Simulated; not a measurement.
# GaMn3C, PBE: a self-consistent calculation at fixed positions

Program: an electronic-structure code (development build), plane waves with its own PAW datasets. The cell is strained, with displaced atoms. It was generated, and needn't be a real material.

## Input

Lengths are in Å, energies in eV and positions fractional. Keys for the starting density, mixing and convergence are left out.

```yaml
crystal:
  lattice:
    - [3.896344, 0.00311, -0.003443]
    - [0.00311, 3.921114, 0.00552]
    - [-0.003443, 0.00552, 3.934714]
  atoms:
    - { symbol: Ga, position: [0.996044, 0.996386, 0.99523] }
    - { symbol: Mn, position: [0.993668, 0.492101, 0.491899] }
    - { symbol: Mn, position: [0.505164, 0.998386, 0.506442] }
    - { symbol: Mn, position: [0.493206, 0.496774, 0.009722] }
    - { symbol: C, position: [0.505363, 0.486888, 0.491685] }
kpoints:
  mp_grid: { grid: [5, 5, 5], shift: [0.5, 0.5, 0.0] }
magnetization:
  spin_polarized: false
scf:
  occupations: { method: fermi_dirac }
  lower_state_search: "off"
hamiltonian:
  pseudopotentials: { kind: paw }
  xc: pbe
basis:
  ecutwfc: 420
```

## Result

- Free energy: -15730.2362 eV per cell, -3146.0472 eV per atom (its zero depends on the PAW datasets)
- Energy extrapolated to zero smearing: -15730.0813 eV per cell
- Valence electrons: 62
- k-points at the start of the run: 63
- Spin: not polarised

Electrons near each atom are the smooth valence density's integral over a sphere (radii in Å: Ga 1.40, Mn 1.40, C 1.06). The spheres may overlap, only waves up to 11 Å⁻¹ are summed, and the values aren't ionic charges.

| Atom | Electrons |
|---|---|
| Ga 1 | 12.09 |
| Mn 2 | 14.98 |
| Mn 3 | 14.95 |
| Mn 4 | 14.94 |
| C 5 | 4.22 |

Long-wave Fourier components of the smooth valence density, as its integral over the cell times exp(-iG·r), in electrons:

| h k l | d, Å | Re | Im |
|---|---|---|---|
| 0 0 1 | 3.935 | -4.57 | -0.71 |
| 0 1 0 | 3.921 | -4.54 | -0.73 |
| 1 0 0 | 3.896 | -4.54 | 0.71 |
| 0 1 1 | 2.781 | 0.87 | 2.49 |
| 0 1 -1 | 2.773 | 0.98 | -1.33 |
| 1 0 -1 | 2.771 | 0.98 | -1.09 |
| 1 0 1 | 2.766 | 0.94 | -0.92 |
| 1 1 0 | 2.766 | 0.94 | 0.48 |
| 1 -1 0 | 2.762 | 0.92 | 0.50 |
| 1 -1 -1 | 2.264 | 31.1 | 0.25 |
| 1 1 1 | 2.264 | 31.0 | 1.08 |
| 1 1 -1 | 2.262 | 31.1 | 1.66 |
| 1 -1 1 | 2.257 | 31.0 | -0.33 |
| 0 0 2 | 1.967 | 29.9 | -0.21 |

This state isn't known to be the ground state.
